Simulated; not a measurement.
# Ge4Ca2Cr4, a composed functional: a self-consistent calculation at fixed positions

Program: an electronic-structure code (development build), plane waves with its own PAW datasets. The cell is a known structure type with other elements put in, at an estimated volume. It was generated, and needn't be a real material.

## Input

Lengths are in Å, energies in eV and positions fractional. Keys for the starting density, mixing and convergence are left out.

```yaml
crystal:
  lattice:
    - [4.103338, 0.0, 0.0]
    - [0.0, 4.103338, 0.0]
    - [0.0, 0.0, 10.125649]
  atoms:
    - { symbol: Ge, position: [0.25, 0.25, 0.368] }
    - { symbol: Ge, position: [0.75, 0.75, 0.632] }
    - { symbol: Ca, position: [0.25, 0.25, 0.749] }
    - { symbol: Ca, position: [0.75, 0.75, 0.251] }
    - { symbol: Cr, position: [0.25, 0.25, 0.108] }
    - { symbol: Cr, position: [0.75, 0.75, 0.892] }
    - { symbol: Ge, position: [0.75, 0.25, 0.0] }
    - { symbol: Ge, position: [0.25, 0.75, 0.0] }
    - { symbol: Cr, position: [0.75, 0.25, 0.5] }
    - { symbol: Cr, position: [0.25, 0.75, 0.5] }
kpoints:
  mp_grid: { grid: [3, 3, 1], shift: [0, 0, 0] }
magnetization:
  spin_polarized: false
scf:
  occupations: { method: fermi_dirac, width: 0.0255 }
hamiltonian:
  pseudopotentials: { kind: paw }
  xc: { exchange: pbesol, correlation: pbesol, exx: { coeff: 0.305 } }
basis:
  ecutwfc: 420
```

## Result

The hybrid ran on the mesh above. Its free energy and density were then corrected to a 5×5×2 mesh, by adding the change that a PBEsol run showed between the two meshes.

- Free energy: -34106.3675 eV per cell, -3410.6368 eV per atom (its zero depends on the PAW datasets)
- Valence electrons: 132
- k-points at the start of the run: 3
- Spin: not polarised

Electrons near each atom are the smooth valence density's integral over a sphere (radii in Å: Ge 1.40, Ca 1.40, Cr 1.40). The spheres may overlap, only waves up to 11 Å⁻¹ are summed, and the values aren't ionic charges.

| Atom | Electrons |
|---|---|
| Ge 1 | 13.36 |
| Ge 2 | 13.36 |
| Ca 3 | 8.52 |
| Ca 4 | 8.52 |
| Cr 5 | 13.77 |
| Cr 6 | 13.77 |
| Ge 7 | 13.53 |
| Ge 8 | 13.53 |
| Cr 9 | 13.49 |
| Cr 10 | 13.49 |

Long-wave Fourier components of the smooth valence density, as its integral over the cell times exp(-iG·r), in electrons:

| h k l | d, Å | Re | Im |
|---|---|---|---|
| 0 0 1 | 10.126 | 2.61 | 0.00 |
| 0 0 2 | 5.063 | 35.4 | 0.00 |
| 0 1 1 | 3.803 | -16.4 | 0.00 |
| 0 1 -1 | 3.803 | 16.4 | 0.00 |
| 1 0 1 | 3.803 | -16.4 | 0.00 |
| 1 0 -1 | 3.803 | 16.4 | 0.00 |
| 0 0 3 | 3.375 | 8.19 | 0.00 |
| 0 1 2 | 3.188 | 0.73 | 0.00 |
| 0 1 -2 | 3.188 | -0.73 | 0.00 |
| 1 0 2 | 3.188 | 0.73 | 0.00 |
| 1 0 -2 | 3.188 | -0.73 | 0.00 |
| 1 1 0 | 2.901 | -10.9 | 0.00 |
| 1 -1 0 | 2.901 | 10.9 | 0.00 |
| 1 1 1 | 2.789 | -0.48 | 0.00 |

This state isn't known to be the ground state.
